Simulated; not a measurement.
# Ti2O2IBr, PBE +U with spin-orbit coupling: a self-consistent calculation at fixed positions

Program: an electronic-structure code (development build), plane waves with its own PAW datasets. The cell is a crystal's, with a point defect. It was generated, and needn't be a real material.

## Input

Lengths are in Å, energies in eV and positions fractional. Keys for the starting density, mixing and convergence are left out.

```yaml
crystal:
  lattice:
    - [3.850118, 0.190138, -0.03427]
    - [0.175075, 3.634132, 0.030018]
    - [-0.077183, 0.073421, 8.868288]
  atoms:
    - { symbol: Ti, position: [0.247153, 0.733688, 0.108512], spin: 1, spin_axis: [-0.0087, 0.00828, 0.99993] }
    - { symbol: Ti, position: [0.763238, 0.226226, 0.87744], spin: -1, spin_axis: [-0.0087, 0.00828, 0.99993] }
    - { symbol: O, position: [0.253376, 0.170794, 0.962981] }
    - { symbol: O, position: [0.776048, 0.755965, 0.051672] }
    - { symbol: I, position: [0.246378, 0.265823, 0.319742] }
    - { symbol: Br, position: [0.72765, 0.767449, 0.662723] }
kpoints:
  mp_grid: { grid: [5, 5, 2], shift: [0.5, 0.5, 0.0] }
magnetization:
  noncollinear: true
  spin_orbit: true
scf:
  occupations: { method: gaussian, width: 0.1138 }
hamiltonian:
  pseudopotentials: { kind: paw_fr }
  xc: pbe
  hubbard:
    projectors: all-electron-ortho-atomic
    sites: [{ species: Ti, l: d, u_eff: 6.61 }]
total_charge: -1
basis:
  ecutwfc: 420
```

## Result

- Free energy: -16423.8308 eV per cell, -2737.3051 eV per atom (its zero depends on the PAW datasets)
- Energy extrapolated to zero smearing: -16423.8308 eV per cell
- Valence electrons: 61
- k-points at the start of the run: 50
- Spin: spinor wavefunctions
- Total spin moment of the cell: about (1.0, -0.1, -0.3) μB

Electrons near each atom are the smooth valence density's integral over a sphere (radii in Å: Ti 1.40, O 0.95, I 1.40, Br 1.40). The spheres may overlap, only waves up to 11 Å⁻¹ are summed, and the values aren't ionic charges. The spin moments are the program's own, under a smooth weight round each atom that overlaps its neighbours', so an atom can show some of a neighbour's spin and they needn't add up to the total.

| Atom | Electrons | Spin moment (x, y, z), μB |
|---|---|---|
| Ti 1 | 11.38 | -0.76, 0.07, 0.22 |
| Ti 2 | 11.04 | 1.44, -0.16, -0.41 |
| O 3 | 5.80 | 0.06, -0.01, -0.01 |
| O 4 | 5.80 | 0.03, 0.00, -0.01 |
| I 5 | 15.40 | -0.01, 0.00, 0.00 |
| Br 6 | 6.26 | 0.02, 0.00, -0.01 |

Eigenvalues of the Hubbard occupation matrices (spin and orbital together):

- Ti 1 3d: 0.06 0.09 0.10 0.11 0.12 0.18 0.20 0.25 0.28 0.99
- Ti 2 3d: 0.03 0.04 0.06 0.07 0.09 0.10 0.11 0.13 0.99 0.99

Long-wave Fourier components of the smooth valence density, as its integral over the cell times exp(-iG·r), in electrons:

| h k l | d, Å | Re | Im |
|---|---|---|---|
| 0 0 1 | 8.866 | 17.8 | -8.67 |
| 0 0 2 | 4.433 | 0.71 | 5.35 |
| 1 0 0 | 3.836 | 1.33 | -8.05 |
| 0 1 0 | 3.621 | 2.29 | -7.30 |
| 1 0 -1 | 3.545 | 23.2 | 2.94 |
| 1 0 1 | 3.497 | -20.1 | 1.73 |
| 0 1 1 | 3.373 | 2.73 | 6.87 |
| 0 1 -1 | 3.331 | 3.14 | 0.51 |
| 0 0 3 | 2.955 | 10.4 | 1.12 |
| 1 0 -2 | 2.928 | -0.04 | 2.92 |
| 1 0 2 | 2.874 | 1.10 | 3.81 |
| 0 1 2 | 2.829 | 30.0 | 7.74 |
| 0 1 -2 | 2.780 | -24.8 | 4.46 |
| 1 1 0 | 2.771 | -6.37 | 0.82 |

This state isn't known to be the ground state.
